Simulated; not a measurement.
# O8Ga2P, r2SCAN: a self-consistent calculation at fixed positions

Program: an electronic-structure code (development build), plane waves with its own PAW datasets. The cell is a crystal's, with a point defect. It was generated, and needn't be a real material.

## Input

Lengths are in Å, energies in eV and positions fractional. Keys for the starting density, mixing and convergence are left out.

```yaml
crystal:
  lattice:
    - [3.534597, 3.513214, -0.02539]
    - [3.51082, -3.48935, -0.153105]
    - [0.17568, -0.126155, -6.920739]
  atoms:
    - { symbol: O, position: [0.232519, 0.178878, 0.81379] }
    - { symbol: O, position: [0.762967, 0.823013, 0.321446] }
    - { symbol: O, position: [0.171941, 0.233047, 0.184191] }
    - { symbol: O, position: [0.828209, 0.775395, 0.682538] }
    - { symbol: O, position: [0.616699, 0.273114, 0.028149] }
    - { symbol: O, position: [0.386643, 0.734744, 0.531373] }
    - { symbol: O, position: [0.271696, 0.613013, 0.97412] }
    - { symbol: O, position: [0.735295, 0.385788, 0.467592] }
    - { symbol: Ga, position: [0.180579, 0.813647, 0.74986] }
    - { symbol: Ga, position: [0.814029, 0.179493, 0.250064] }
    - { symbol: P, position: [0.682194, 0.681027, 0.504168] }
kpoints:
  mp_grid: { grid: [4, 4, 3], shift: [0.5, 0.0, 0.5] }
magnetization:
  spin_polarized: false
scf:
  occupations: { method: gaussian, width: 0.2 }
  lower_state_search: "off"
hamiltonian:
  pseudopotentials: { kind: paw }
  xc: r2scan
basis:
  ecutwfc: 500
```

## Result

- Free energy: -12875.0698 eV per cell, -1170.4609 eV per atom (its zero depends on the PAW datasets)
- Energy extrapolated to zero smearing: -12874.9020 eV per cell
- Valence electrons: 79
- k-points at the start of the run: 24
- Spin: not polarised

Electrons near each atom are the smooth valence density's integral over a sphere (radii in Å: O 0.95, Ga 1.40, P 1.39). The spheres may overlap, only waves up to 11 Å⁻¹ are summed, and the values aren't ionic charges.

| Atom | Electrons |
|---|---|
| O 1 | 5.30 |
| O 2 | 6.05 |
| O 3 | 5.32 |
| O 4 | 5.95 |
| O 5 | 5.30 |
| O 6 | 5.96 |
| O 7 | 5.30 |
| O 8 | 5.94 |
| Ga 9 | 13.00 |
| Ga 10 | 13.05 |
| P 11 | 10.40 |

Long-wave Fourier components of the smooth valence density, as its integral over the cell times exp(-iG·r), in electrons:

| h k l | d, Å | Re | Im |
|---|---|---|---|
| 0 0 1 | 6.911 | -4.21 | 0.08 |
| 1 0 0 | 4.983 | 4.27 | 3.30 |
| 0 1 0 | 4.943 | 4.22 | 3.11 |
| 0 1 1 | 4.143 | -22.0 | -13.7 |
| 1 0 1 | 4.061 | 23.5 | -13.1 |
| 1 0 -1 | 4.023 | -21.5 | -13.7 |
| 0 1 -1 | 3.908 | 22.7 | -13.3 |
| 1 1 0 | 3.519 | 16.1 | -1.10 |
| 1 -1 0 | 3.499 | -3.75 | 0.54 |
| 0 0 2 | 3.455 | -12.1 | -0.09 |
| 1 1 1 | 3.203 | 1.05 | 9.11 |
| 1 -1 -1 | 3.169 | -18.3 | -0.25 |
| 1 -1 1 | 3.077 | 15.0 | 0.20 |
| 1 1 -1 | 3.073 | 1.90 | 8.79 |

This state isn't known to be the ground state.
